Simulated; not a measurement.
# Pd2Sb4Nd2, PBE: a self-consistent calculation at fixed positions

Program: an electronic-structure code (development build), plane waves with its own PAW datasets. The cell is a known structure type with other elements put in, at an estimated volume. It was generated, and needn't be a real material.

## Input

Lengths are in Å, energies in eV and positions fractional. Keys for the starting density, mixing and convergence are left out.

```yaml
crystal:
  lattice:
    - [4.354738, 0.0, 0.0]
    - [0.0, 4.354738, 0.0]
    - [0.0, 0.0, 10.240899]
  atoms:
    - { symbol: Pd, position: [0.75, 0.25, 0.0] }
    - { symbol: Pd, position: [0.25, 0.75, 0.0] }
    - { symbol: Sb, position: [0.25, 0.25, 0.1694] }
    - { symbol: Sb, position: [0.75, 0.75, 0.8306] }
    - { symbol: Nd, position: [0.25, 0.25, 0.75315] }
    - { symbol: Nd, position: [0.75, 0.75, 0.24685] }
    - { symbol: Sb, position: [0.75, 0.25, 0.5] }
    - { symbol: Sb, position: [0.25, 0.75, 0.5] }
kpoints:
  mp_grid: { grid: [4, 4, 2], shift: [0.5, 0.5, 0.5] }
magnetization:
  spin_polarized: false
scf:
  occupations: { method: fermi_dirac }
  lower_state_search: "off"
hamiltonian:
  pseudopotentials: { kind: paw }
  xc: pbe
basis:
  ecutwfc: 420
```

## Result

- Free energy: -54549.1998 eV per cell, -6818.6500 eV per atom (its zero depends on the PAW datasets)
- Energy extrapolated to zero smearing: -54548.6225 eV per cell
- Valence electrons: 124
- k-points at the start of the run: 3
- Spin: not polarised

Electrons near each atom are the smooth valence density's integral over a sphere (radii in Å: Pd 1.40, Sb 1.40, Nd 1.40). The spheres may overlap, only waves up to 11 Å⁻¹ are summed, and the values aren't ionic charges.

| Atom | Electrons |
|---|---|
| Pd 1 | 17.28 |
| Pd 2 | 17.28 |
| Sb 3 | 13.22 |
| Sb 4 | 13.22 |
| Nd 5 | 11.53 |
| Nd 6 | 11.53 |
| Sb 7 | 13.08 |
| Sb 8 | 13.08 |

Long-wave Fourier components of the smooth valence density, as its integral over the cell times exp(-iG·r), in electrons:

| h k l | d, Å | Re | Im |
|---|---|---|---|
| 0 0 1 | 10.241 | 20.5 | 0.00 |
| 0 0 2 | 5.120 | 21.3 | 0.00 |
| 0 1 1 | 4.008 | -1.46 | 0.00 |
| 0 1 -1 | 4.008 | 1.46 | 0.00 |
| 1 0 1 | 4.008 | -1.46 | 0.00 |
| 1 0 -1 | 4.008 | 1.46 | 0.00 |
| 0 0 3 | 3.414 | -14.4 | 0.00 |
| 0 1 2 | 3.317 | -15.7 | 0.00 |
| 0 1 -2 | 3.317 | 15.7 | 0.00 |
| 1 0 2 | 3.317 | -15.7 | 0.00 |
| 1 0 -2 | 3.317 | 15.7 | 0.00 |
| 1 1 0 | 3.079 | 10.5 | 0.00 |
| 1 -1 0 | 3.079 | -10.5 | 0.00 |
| 1 1 1 | 2.949 | -3.20 | 0.00 |

This state isn't known to be the ground state.
